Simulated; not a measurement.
# Co2Se2, PBE +U: a self-consistent calculation at fixed positions

Program: an electronic-structure code (development build), plane waves with its own PAW datasets. The cell is a known structure type with other elements put in, at an estimated volume. It was generated, and needn't be a real material.

## Input

Lengths are in Å, energies in eV and positions fractional. Keys for the starting density, mixing and convergence are left out.

```yaml
crystal:
  lattice:
    - [2.6364449, 2.6364449, 0.0]
    - [-2.6364449, 2.6364449, 0.0]
    - [0.0, 0.0, 5.2728898]
  atoms:
    - { symbol: Co, position: [0.0, 0.0, 0.0], spin: 3.0 }
    - { symbol: Co, position: [0.5, 0.5, 0.5], spin: -3.0 }
    - { symbol: Se, position: [0.0, 0.0, 0.5] }
    - { symbol: Se, position: [0.5, 0.5, 0.0] }
kpoints:
  mp_grid: { grid: [5, 5, 4], shift: [0.5, 0.5, 0.0] }
magnetization:
  spin_polarized: true
scf:
  occupations: { method: fermi_dirac }
hamiltonian:
  pseudopotentials: { kind: paw }
  xc: pbe
  hubbard:
    projectors: all-electron-ortho-atomic
    sites: [{ species: Co, l: d, u_eff: 6.79 }]
basis:
  ecutwfc: 420
```

## Result

- Free energy: -21186.2023 eV per cell, -5296.5506 eV per atom (its zero depends on the PAW datasets)
- Energy extrapolated to zero smearing: -21186.1993 eV per cell
- Valence electrons: 66
- k-points at the start of the run: 51 (the crystal's symmetry wasn't imposed)
- Spin: collinear
- Total spin moment of the cell: about 0.0 μB

Electrons near each atom are the smooth valence density's integral over a sphere (radii in Å: Co 1.39, Se 1.40). The spheres may overlap, only waves up to 11 Å⁻¹ are summed, and the values aren't ionic charges. The spin moments are the program's own, from other spheres that don't overlap.

| Atom | Electrons | Spin moment, μB |
|---|---|---|
| Co 1 | 16.08 | 2.73 |
| Co 2 | 16.08 | -2.73 |
| Se 3 | 15.28 | -0.03 |
| Se 4 | 15.28 | 0.03 |

Long-wave Fourier components of the smooth valence density, as the integral over the cell of the density times exp(-iG·r), in electrons:

| h k l | d, Å | Re | Im |
|---|---|---|---|
| 0 1 1 | 3.044 | 2.90 | 0.00 |
| 0 1 -1 | 3.044 | 2.90 | 0.00 |
| 1 0 1 | 3.044 | 2.95 | 0.00 |
| 1 0 -1 | 3.044 | 2.90 | 0.00 |
| 0 0 2 | 2.636 | 43.0 | 0.00 |
| 1 1 0 | 2.636 | 43.0 | 0.00 |
| 1 -1 0 | 2.636 | 43.0 | 0.00 |
| 0 2 0 | 1.864 | 32.3 | 0.00 |
| 1 1 2 | 1.864 | 32.5 | 0.00 |
| 1 1 -2 | 1.864 | 32.3 | 0.00 |
| 1 -1 2 | 1.864 | 32.5 | 0.00 |
| 1 -1 -2 | 1.864 | 32.3 | 0.00 |
| 2 0 0 | 1.864 | 32.5 | 0.00 |
| 0 1 3 | 1.590 | 3.35 | 0.00 |

This state isn't known to be the ground state.
